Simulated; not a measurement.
# Sb2F6Mg4Te2La2, PBE: a self-consistent calculation at fixed positions

Program: an electronic-structure code (development build), plane waves with its own PAW datasets. The cell is a stack of two films. It was generated, and needn't be a real material.

## Input

Lengths are in Å, energies in eV and positions fractional. Keys for the starting density, mixing and convergence are left out.

```yaml
crystal:
  lattice:
    - [5.096621, -0.113477, -0.080554]
    - [1.089197, -7.941944, 0.043985]
    - [-0.15775, -0.070451, 9.228636]
  atoms:
    - { symbol: Sb, position: [0.758408, 0.585839, 0.306545] }
    - { symbol: Sb, position: [0.342958, 0.098343, 0.279758] }
    - { symbol: F, position: [0.157454, 0.6035, 0.274026] }
    - { symbol: F, position: [0.453677, 0.240282, 0.057669] }
    - { symbol: F, position: [0.61877, 0.804326, 0.246471] }
    - { symbol: F, position: [0.716997, 0.528693, 0.112546] }
    - { symbol: F, position: [0.102573, 0.00197, 0.142121] }
    - { symbol: F, position: [0.99689, 0.279086, 0.277599] }
    - { symbol: Mg, position: [0.771572, 0.224517, 0.511844] }
    - { symbol: Mg, position: [0.256919, 0.719717, 0.797354] }
    - { symbol: Mg, position: [0.751966, 0.726442, 0.516665] }
    - { symbol: Mg, position: [0.247163, 0.228817, 0.795076] }
    - { symbol: Te, position: [0.25228, 0.976424, 0.510116] }
    - { symbol: Te, position: [0.747358, 0.479719, 0.788838] }
    - { symbol: La, position: [0.255957, 0.480181, 0.509673] }
    - { symbol: La, position: [0.747737, 0.98181, 0.802007] }
kpoints:
  mp_grid: { grid: [4, 3, 2], shift: [0.0, 0.0, 0.0] }
magnetization:
  spin_polarized: false
scf:
  occupations: { method: cold, width: 0.1801 }
  lower_state_search: "off"
hamiltonian:
  pseudopotentials: { kind: paw }
  xc: pbe
basis:
  ecutwfc: 420
```

## Result

- Free energy: -51971.3849 eV per cell, -3248.2116 eV per atom (its zero depends on the PAW datasets)
- Energy extrapolated to zero smearing: -51971.3870 eV per cell
- Valence electrons: 166
- k-points at the start of the run: 14
- Spin: not polarised

Electrons near each atom are the smooth valence density's integral over a sphere (radii in Å: Sb 1.40, F 0.96, Mg 1.40, Te 1.40, La 1.40). The spheres may overlap, only waves up to 11 Å⁻¹ are summed, and the values aren't ionic charges.

| Atom | Electrons |
|---|---|
| Sb 1 | 13.82 |
| Sb 2 | 13.26 |
| F 3 | 6.70 |
| F 4 | 6.61 |
| F 5 | 6.78 |
| F 6 | 6.73 |
| F 7 | 6.69 |
| F 8 | 6.68 |
| Mg 9 | 8.92 |
| Mg 10 | 8.89 |
| Mg 11 | 9.32 |
| Mg 12 | 8.86 |
| Te 13 | 14.32 |
| Te 14 | 14.04 |
| La 15 | 8.32 |
| La 16 | 8.21 |

Long-wave Fourier components of the smooth valence density, as its integral over the cell times exp(-iG·r), in electrons:

| h k l | d, Å | Re | Im |
|---|---|---|---|
| 0 0 1 | 9.224 | -24.8 | -14.3 |
| 0 1 0 | 7.915 | -4.96 | -2.70 |
| 0 1 1 | 6.055 | -2.32 | -9.23 |
| 0 1 -1 | 5.960 | -5.44 | -4.26 |
| 1 0 0 | 5.032 | -2.93 | 1.50 |
| 0 0 2 | 4.612 | -28.1 | 12.0 |
| 1 1 0 | 4.588 | -18.0 | -32.7 |
| 1 0 -1 | 4.483 | -3.38 | 2.77 |
| 1 0 1 | 4.354 | -6.75 | 1.09 |
| 1 1 -1 | 4.145 | 18.1 | -11.3 |
| 1 1 1 | 4.071 | -9.13 | 26.6 |
| 0 1 2 | 4.013 | 8.91 | -12.5 |
| 1 -1 0 | 3.971 | 8.06 | -31.5 |
| 0 2 0 | 3.958 | 8.73 | -23.1 |

This state isn't known to be the ground state.
